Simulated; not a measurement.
# Sr2Au2Sn2, r2SCAN: a self-consistent calculation at fixed positions

Program: an electronic-structure code (development build), plane waves with its own PAW datasets. The cell is a known structure type with other elements put in, at an estimated volume, with no exact symmetry. It was generated, and needn't be a real material.

## Input

Lengths are in Å, energies in eV and positions fractional. Keys for the starting density, mixing and convergence are left out.

```yaml
crystal:
  lattice:
    - [2.32075872, 4.02575699, 0.01030566]
    - [-2.31735125, 4.02378962, 0.00422217]
    - [0.01100836, 0.015178, 8.58118087]
  atoms:
    - { symbol: Sr, position: [0.316419, 0.353481, 0.240252] }
    - { symbol: Sr, position: [0.624311, 0.695438, 0.757855] }
    - { symbol: Au, position: [0.002522, 0.989303, 0.999091] }
    - { symbol: Au, position: [0.012543, 0.004246, 0.498704] }
    - { symbol: Sn, position: [0.350082, 0.317037, 0.75146] }
    - { symbol: Sn, position: [0.678819, 0.667423, 0.2502] }
kpoints:
  mp_grid: { grid: [5, 5, 2], shift: [0.5, 0.0, 0.0] }
magnetization:
  spin_polarized: false
scf:
  occupations: { method: fermi_dirac }
  lower_state_search: "off"
hamiltonian:
  pseudopotentials: { kind: paw }
  xc: r2scan
basis:
  ecutwfc: 500
```

## Result

- Free energy: -45510.7254 eV per cell, -7585.1209 eV per atom (its zero depends on the PAW datasets)
- Energy extrapolated to zero smearing: -45510.6432 eV per cell
- Valence electrons: 86
- k-points at the start of the run: 26
- Spin: not polarised

Electrons near each atom are the smooth valence density's integral over a sphere (radii in Å: Sr 1.40, Au 1.40, Sn 1.40). The spheres may overlap, only waves up to 11 Å⁻¹ are summed, and the values aren't ionic charges.

| Atom | Electrons |
|---|---|
| Sr 1 | 8.33 |
| Sr 2 | 8.36 |
| Au 3 | 17.74 |
| Au 4 | 17.71 |
| Sn 5 | 12.42 |
| Sn 6 | 12.40 |

Long-wave Fourier components of the smooth valence density, as its integral over the cell times exp(-iG·r), in electrons:

| h k l | d, Å | Re | Im |
|---|---|---|---|
| 0 0 1 | 8.581 | 1.08 | -0.04 |
| 0 0 2 | 4.291 | -4.08 | 0.47 |
| 1 1 0 | 4.025 | 12.5 | -0.51 |
| 1 0 0 | 4.020 | 11.7 | -1.73 |
| 0 1 0 | 4.017 | 14.0 | 1.03 |
| 1 1 1 | 3.649 | -6.28 | 3.24 |
| 1 0 1 | 3.646 | 6.72 | -2.59 |
| 0 1 -1 | 3.639 | -7.46 | -1.13 |
| 1 1 -1 | 3.639 | 5.74 | 1.30 |
| 0 1 1 | 3.638 | 6.74 | 3.50 |
| 1 0 -1 | 3.635 | -7.40 | 3.90 |
| 1 1 2 | 2.941 | 36.3 | -0.55 |
| 1 0 2 | 2.939 | 35.4 | -0.83 |
| 0 1 -2 | 2.933 | 35.1 | -0.24 |

This state isn't known to be the ground state.
